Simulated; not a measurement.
# InS2, PBE0: a self-consistent calculation at fixed positions

Program: an electronic-structure code (development build), plane waves with its own PAW datasets. The system is an isolated atom, molecule or cluster in a periodic box.

## Input

Lengths are in Å, energies in eV and positions fractional. Keys for the starting density, mixing and convergence are left out.

```yaml
crystal:
  lattice:
    - [14.823473, 0.0, 0.0]
    - [0.0, 14.823473, 0.0]
    - [0.0, 0.0, 14.823473]
  atoms:
    - { symbol: In, position: [0.5, 0.5, 0.5] }
    - { symbol: S, position: [0.595489958, 0.5, 0.650357735] }
    - { symbol: S, position: [0.602603736, 0.634481214, 0.435508255] }
kpoints:
  mp_grid: { grid: [1, 1, 1], shift: [0, 0, 0] }
magnetization:
  spin_polarized: true
scf:
  occupations: { method: fermi_dirac }
hamiltonian:
  pseudopotentials: { kind: paw }
  xc: pbe0
basis:
  ecutwfc: 420
```

## Result

- Free energy: -7402.5682 eV per cell, -2467.5227 eV per atom (its zero depends on the PAW datasets)
- Energy extrapolated to zero smearing: -7402.5682 eV per cell
- Valence electrons: 25
- k-points at the start of the run: 1
- Spin: collinear
- Total spin moment of the cell: about 3.0 μB

Electrons near each atom are the smooth valence density's integral over a sphere (radii in Å: In 1.40, S 1.32). The spheres may overlap, only waves up to 11 Å⁻¹ are summed, and the values aren't ionic charges. The spin moments are the program's own, from other spheres that don't overlap.

| Atom | Electrons | Spin moment, μB |
|---|---|---|
| In 1 | 11.23 | 0.12 |
| S 2 | 4.90 | 0.91 |
| S 3 | 4.90 | 0.96 |

Long-wave Fourier components of the smooth valence density, as its integral over the cell times exp(-iG·r), in electrons:

| h k l | d, Å | Re | Im |
|---|---|---|---|
| 0 0 1 | 14.823 | -21.2 | 2.50 |
| 0 1 0 | 14.823 | -22.2 | 4.46 |
| 1 0 0 | 14.823 | -22.0 | 6.95 |
| 0 1 1 | 10.482 | 20.6 | -7.08 |
| 0 1 -1 | 10.482 | 17.1 | -0.74 |
| 1 0 1 | 10.482 | 17.7 | -7.11 |
| 1 0 -1 | 10.482 | 20.3 | -3.05 |
| 1 1 0 | 10.482 | 17.2 | -8.97 |
| 1 -1 0 | 10.482 | 22.4 | -2.07 |
| 1 1 1 | 8.558 | -14.4 | 10.4 |
| 1 1 -1 | 8.558 | -15.2 | 3.35 |
| 1 -1 1 | 8.558 | -16.3 | 2.41 |
| 1 -1 -1 | 8.558 | -22.3 | -0.71 |
| 0 0 2 | 7.412 | 13.3 | -1.27 |

This state isn't known to be the ground state.
